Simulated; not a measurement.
# Ga2F6, a composed functional: a self-consistent calculation at fixed positions

Program: an electronic-structure code (development build), plane waves with its own PAW datasets. The cell matches entry 8100893 of the Crystallography Open Database, at 1.018 times its volume per atom.

## Input

Lengths are in Å, energies in eV and positions fractional. Keys for the starting density, mixing and convergence are left out.

```yaml
crystal:
  lattice:
    - [2.52072278, 1.4553402, 4.3554388]
    - [-2.52072278, 1.4553402, 4.3554388]
    - [0.0, -2.91068041, 4.3554388]
  atoms:
    - { symbol: Ga, position: [0.0, 0.0, 0.0] }
    - { symbol: Ga, position: [0.5, 0.5, 0.5] }
    - { symbol: F, position: [0.1424, 0.75, 0.3575] }
    - { symbol: F, position: [0.3575, 0.1424, 0.75] }
    - { symbol: F, position: [0.75, 0.3575, 0.1424] }
    - { symbol: F, position: [0.8576, 0.25, 0.6425] }
    - { symbol: F, position: [0.6425, 0.8576, 0.25] }
    - { symbol: F, position: [0.25, 0.6425, 0.8576] }
kpoints:
  mp_grid: { grid: [4, 4, 4], shift: [0.0, 0.0, 0.0] }
magnetization:
  spin_polarized: false
scf:
  occupations: { method: fermi_dirac }
  lower_state_search: "off"
hamiltonian:
  pseudopotentials: { kind: paw }
  xc: { exchange: { slater: 0.49, rpbe: 0.51 }, correlation: lyp }
basis:
  ecutwfc: 420
```

## Result

- Free energy: -12260.1756 eV per cell, -1532.5219 eV per atom (its zero depends on the PAW datasets)
- Energy extrapolated to zero smearing: -12260.1756 eV per cell
- Valence electrons: 68
- k-points at the start of the run: 14
- Spin: not polarised

Electrons near each atom are the smooth valence density's integral over a sphere (radii in Å: Ga 1.40, F 0.96). The spheres may overlap, only waves up to 11 Å⁻¹ are summed, and the values aren't ionic charges.

| Atom | Electrons |
|---|---|
| Ga 1 | 13.20 |
| Ga 2 | 13.19 |
| F 3 | 6.75 |
| F 4 | 6.75 |
| F 5 | 6.75 |
| F 6 | 6.75 |
| F 7 | 6.75 |
| F 8 | 6.75 |

Long-wave Fourier components of the smooth valence density, as its integral over the cell times exp(-iG·r), in electrons:

| h k l | d, Å | Re | Im |
|---|---|---|---|
| 1 1 1 | 4.355 | 0.02 | 0.00 |
| 0 1 1 | 3.630 | 25.9 | 0.00 |
| 1 1 0 | 3.630 | 25.9 | 0.00 |
| 1 0 1 | 3.630 | 25.9 | 0.00 |
| 1 2 1 | 2.615 | 10.9 | 0.00 |
| 1 1 2 | 2.615 | 10.9 | 0.00 |
| 2 1 1 | 2.615 | 10.9 | 0.00 |
| 0 1 -1 | 2.521 | 3.13 | 0.00 |
| 1 0 -1 | 2.521 | 3.13 | 0.00 |
| 1 -1 0 | 2.521 | 3.13 | 0.00 |
| 0 2 1 | 2.182 | 19.4 | 0.00 |
| 0 1 2 | 2.182 | -19.4 | 0.00 |
| 1 2 0 | 2.182 | -19.4 | 0.00 |
| 2 1 0 | 2.182 | 19.4 | 0.00 |

This state isn't known to be the ground state.
